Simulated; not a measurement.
# Er2Sr2Co2S6, LDA: a self-consistent calculation at fixed positions

Program: an electronic-structure code (development build), plane waves with its own PAW datasets. The cell is a known structure type with other elements put in, at an estimated volume. It was generated, and needn't be a real material.

## Input

Lengths are in Å, energies in eV and positions fractional. Keys for the starting density, mixing and convergence are left out.

```yaml
crystal:
  lattice:
    - [3.94556033, 0.0, 0.0]
    - [1.97277966, -6.51269838, 0.0]
    - [0.0, 0.0, -10.14584646]
  atoms:
    - { symbol: Er, position: [0.0, 0.0, 0.0] }
    - { symbol: Er, position: [0.0, 0.0, 0.5] }
    - { symbol: Sr, position: [0.74764, 0.50472, 0.75] }
    - { symbol: Sr, position: [0.25236, 0.49528, 0.25] }
    - { symbol: Co, position: [0.47116, 0.05768, 0.75] }
    - { symbol: Co, position: [0.52884, 0.94232, 0.25] }
    - { symbol: S, position: [0.3642, 0.2716, 0.9342] }
    - { symbol: S, position: [0.6358, 0.7284, 0.4342] }
    - { symbol: S, position: [0.6358, 0.7284, 0.0658] }
    - { symbol: S, position: [0.3642, 0.2716, 0.5658] }
    - { symbol: S, position: [0.0755, 0.849, 0.75] }
    - { symbol: S, position: [0.9245, 0.151, 0.25] }
kpoints:
  mp_grid: { grid: [5, 3, 2], shift: [0.5, 0.0, 0.5] }
magnetization:
  spin_polarized: false
scf:
  occupations: { method: gaussian, width: 0.019 }
  lower_state_search: "off"
hamiltonian:
  pseudopotentials: { kind: paw }
  xc: lda
basis:
  ecutwfc: 420
```

## Result

- Free energy: -45972.4994 eV per cell, -3831.0416 eV per atom (its zero depends on the PAW datasets)
- Energy extrapolated to zero smearing: -45972.4915 eV per cell
- Valence electrons: 134
- k-points at the start of the run: 8
- Spin: not polarised

Electrons near each atom are the smooth valence density's integral over a sphere (radii in Å: Er 1.40, Sr 1.40, Co 1.39, S 1.32). The spheres may overlap, only waves up to 11 Å⁻¹ are summed, and the values aren't ionic charges.

| Atom | Electrons |
|---|---|
| Er 1 | 20.10 |
| Er 2 | 20.10 |
| Sr 3 | 8.01 |
| Sr 4 | 8.01 |
| Co 5 | 16.64 |
| Co 6 | 16.64 |
| S 7 | 5.33 |
| S 8 | 5.33 |
| S 9 | 5.33 |
| S 10 | 5.33 |
| S 11 | 5.40 |
| S 12 | 5.40 |

Long-wave Fourier components of the smooth valence density, as its integral over the cell times exp(-iG·r), in electrons:

| h k l | d, Å | Re | Im |
|---|---|---|---|
| 0 1 0 | 6.513 | 56.0 | 0.00 |
| 0 1 1 | 5.481 | 10.4 | 0.00 |
| 0 1 -1 | 5.481 | -10.4 | 0.00 |
| 0 0 2 | 5.073 | -4.18 | 0.00 |
| 0 1 2 | 4.002 | 13.8 | 0.00 |
| 0 1 -2 | 4.002 | 13.8 | 0.00 |
| 1 0 0 | 3.776 | 2.42 | 0.00 |
| 1 1 0 | 3.776 | 2.42 | 0.00 |
| 1 0 1 | 3.539 | 1.10 | 0.00 |
| 1 0 -1 | 3.539 | -1.10 | 0.00 |
| 1 1 1 | 3.539 | -1.10 | 0.00 |
| 1 1 -1 | 3.539 | 1.10 | 0.00 |
| 0 2 0 | 3.256 | 46.7 | 0.00 |
| 0 2 1 | 3.101 | 11.0 | 0.00 |

This state isn't known to be the ground state.
